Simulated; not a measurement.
# Tb4Pt4Ga4, PBE: a self-consistent calculation at fixed positions

Program: an electronic-structure code (development build), plane waves with its own PAW datasets. The cell is disordered. It was generated, and needn't be a real material.

## Input

Lengths are in Å, energies in eV and positions fractional. Keys for the starting density, mixing and convergence are left out.

```yaml
crystal:
  lattice:
    - [6.752506, 0.844164, -1.838543]
    - [0.214003, 6.229894, -1.995872]
    - [-1.07497, 4.805203, 4.388679]
  atoms:
    - { symbol: Tb, position: [0.456045, 0.858705, 0.563408] }
    - { symbol: Tb, position: [0.556073, 0.205137, 0.878352] }
    - { symbol: Tb, position: [0.912358, 0.163279, 0.315091] }
    - { symbol: Tb, position: [0.751855, 0.628691, 0.36288] }
    - { symbol: Pt, position: [0.151059, 0.627245, 0.59716] }
    - { symbol: Pt, position: [0.21497, 0.354104, 0.433066] }
    - { symbol: Pt, position: [0.348955, 0.605405, 0.985383] }
    - { symbol: Pt, position: [0.923855, 0.683766, 0.992917] }
    - { symbol: Ga, position: [0.906146, 0.11694, 0.755801] }
    - { symbol: Ga, position: [0.186305, 0.877473, 0.164343] }
    - { symbol: Ga, position: [0.569365, 0.270964, 0.434618] }
    - { symbol: Ga, position: [0.213839, 0.277008, 0.019076] }
kpoints:
  mp_grid: { grid: [3, 4, 4], shift: [0.5, 0.0, 0.0] }
magnetization:
  spin_polarized: false
scf:
  occupations: { method: fermi_dirac }
  lower_state_search: "off"
hamiltonian:
  pseudopotentials: { kind: paw }
  xc: pbe
basis:
  ecutwfc: 420
```

## Result

- Free energy: -104982.5703 eV per cell, -8748.5475 eV per atom (its zero depends on the PAW datasets)
- Energy extrapolated to zero smearing: -104981.0292 eV per cell
- Valence electrons: 200
- k-points at the start of the run: 26
- Spin: not polarised

Electrons near each atom are the smooth valence density's integral over a sphere (radii in Å: Tb 1.40, Pt 1.40, Ga 1.40). The spheres may overlap, only waves up to 11 Å⁻¹ are summed, and the values aren't ionic charges.

| Atom | Electrons |
|---|---|
| Tb 1 | 17.05 |
| Tb 2 | 17.08 |
| Tb 3 | 17.07 |
| Tb 4 | 17.05 |
| Pt 5 | 17.33 |
| Pt 6 | 17.28 |
| Pt 7 | 17.14 |
| Pt 8 | 17.05 |
| Ga 9 | 12.48 |
| Ga 10 | 12.32 |
| Ga 11 | 12.61 |
| Ga 12 | 12.38 |

Long-wave Fourier components of the smooth valence density, as its integral over the cell times exp(-iG·r), in electrons:

| h k l | d, Å | Re | Im |
|---|---|---|---|
| 1 0 0 | 6.257 | 6.78 | -18.4 |
| 0 1 1 | 5.662 | -1.41 | 10.5 |
| 0 0 1 | 5.254 | -8.65 | -9.06 |
| 0 1 0 | 5.236 | -13.1 | -5.13 |
| 1 0 -1 | 5.222 | 2.18 | 7.81 |
| 1 1 0 | 5.173 | 5.43 | 21.0 |
| 1 -1 -1 | 4.215 | 21.9 | 5.83 |
| 1 1 1 | 4.181 | -13.8 | 19.6 |
| 1 -1 0 | 3.397 | -7.90 | 6.56 |
| 1 0 1 | 3.393 | 9.17 | -19.6 |
| 2 0 -1 | 3.367 | 3.27 | -7.56 |
| 2 1 0 | 3.345 | 12.9 | -0.98 |
| 1 1 -1 | 3.333 | 27.6 | 11.6 |
| 1 -1 -2 | 3.188 | -8.70 | -27.3 |

This state isn't known to be the ground state.
